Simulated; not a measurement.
# H4F6Zr2, a composed functional: a self-consistent calculation at fixed positions

Program: an electronic-structure code (development build), plane waves with its own PAW datasets. The cell is a known structure type with other elements put in, at an estimated volume, with no exact symmetry. It was generated, and needn't be a real material.

## Input

Lengths are in Å, energies in eV and positions fractional. Keys for the starting density, mixing and convergence are left out.

```yaml
crystal:
  lattice:
    - [2.58420422, 4.39902222, 0.00415226]
    - [2.70474881, -4.47122002, -0.00649828]
    - [2.02805482, -0.03355497, -4.889711]
  atoms:
    - { symbol: H, position: [0.735676, 0.256818, 0.753336] }
    - { symbol: H, position: [0.267694, 0.73048, 0.256622] }
    - { symbol: F, position: [0.513904, 0.00067, 0.504465] }
    - { symbol: F, position: [0.9866, 0.498798, 0.002853] }
    - { symbol: Zr, position: [0.056073, 0.882968, 0.7651] }
    - { symbol: Zr, position: [0.909573, 0.060242, 0.261375] }
    - { symbol: F, position: [0.867817, 0.700031, 0.525619] }
    - { symbol: F, position: [0.34764, 0.123207, 0.962626] }
    - { symbol: F, position: [0.157985, 0.307683, 0.494336] }
    - { symbol: F, position: [0.675503, 0.838434, 0.025278] }
    - { symbol: H, position: [0.440666, 0.567894, 0.749481] }
    - { symbol: H, position: [0.570238, 0.419429, 0.274534] }
kpoints:
  mp_grid: { grid: [4, 4, 4], shift: [0.5, 0.5, 0.0] }
magnetization:
  spin_polarized: false
scf:
  occupations: { method: fermi_dirac }
  lower_state_search: "off"
hamiltonian:
  pseudopotentials: { kind: paw }
  xc: { exchange: r2scan, correlation: pbe }
basis:
  ecutwfc: 500
```

## Result

- Free energy: -13307.5697 eV per cell, -1108.9641 eV per atom (its zero depends on the PAW datasets)
- Energy extrapolated to zero smearing: -13307.4421 eV per cell
- Valence electrons: 70
- k-points at the start of the run: 32
- Spin: not polarised

Electrons near each atom are the smooth valence density's integral over a sphere (radii in Å: H 0.66, F 0.96, Zr 1.40). The spheres may overlap, only waves up to 11 Å⁻¹ are summed, and the values aren't ionic charges.

| Atom | Electrons |
|---|---|
| H 1 | 0.51 |
| H 2 | 0.53 |
| F 3 | 6.78 |
| F 4 | 6.80 |
| Zr 5 | 10.56 |
| Zr 6 | 10.21 |
| F 7 | 6.89 |
| F 8 | 6.75 |
| F 9 | 6.76 |
| F 10 | 6.81 |
| H 11 | 0.57 |
| H 12 | 0.55 |

Long-wave Fourier components of the smooth valence density, as its integral over the cell times exp(-iG·r), in electrons:

| h k l | d, Å | Re | Im |
|---|---|---|---|
| 0 0 1 | 4.889 | -0.08 | 1.35 |
| 1 -1 0 | 4.434 | 6.51 | -1.73 |
| 0 1 0 | 4.322 | 15.1 | 3.29 |
| 1 0 0 | 4.234 | 13.3 | 2.38 |
| 0 1 1 | 3.980 | -6.79 | 0.82 |
| 1 0 1 | 3.904 | 5.62 | 1.16 |
| 1 -1 -1 | 3.288 | -15.0 | -1.57 |
| 1 -1 1 | 3.280 | 10.4 | -2.78 |
| 0 1 -1 | 2.800 | 3.76 | 1.87 |
| 1 0 -1 | 2.778 | -5.86 | 0.18 |
| 1 1 1 | 2.623 | -1.29 | -3.48 |
| 1 -2 0 | 2.556 | -0.60 | -1.82 |
| 0 1 2 | 2.528 | 0.29 | 1.48 |
| 1 0 2 | 2.507 | -1.11 | -0.25 |

This state isn't known to be the ground state.
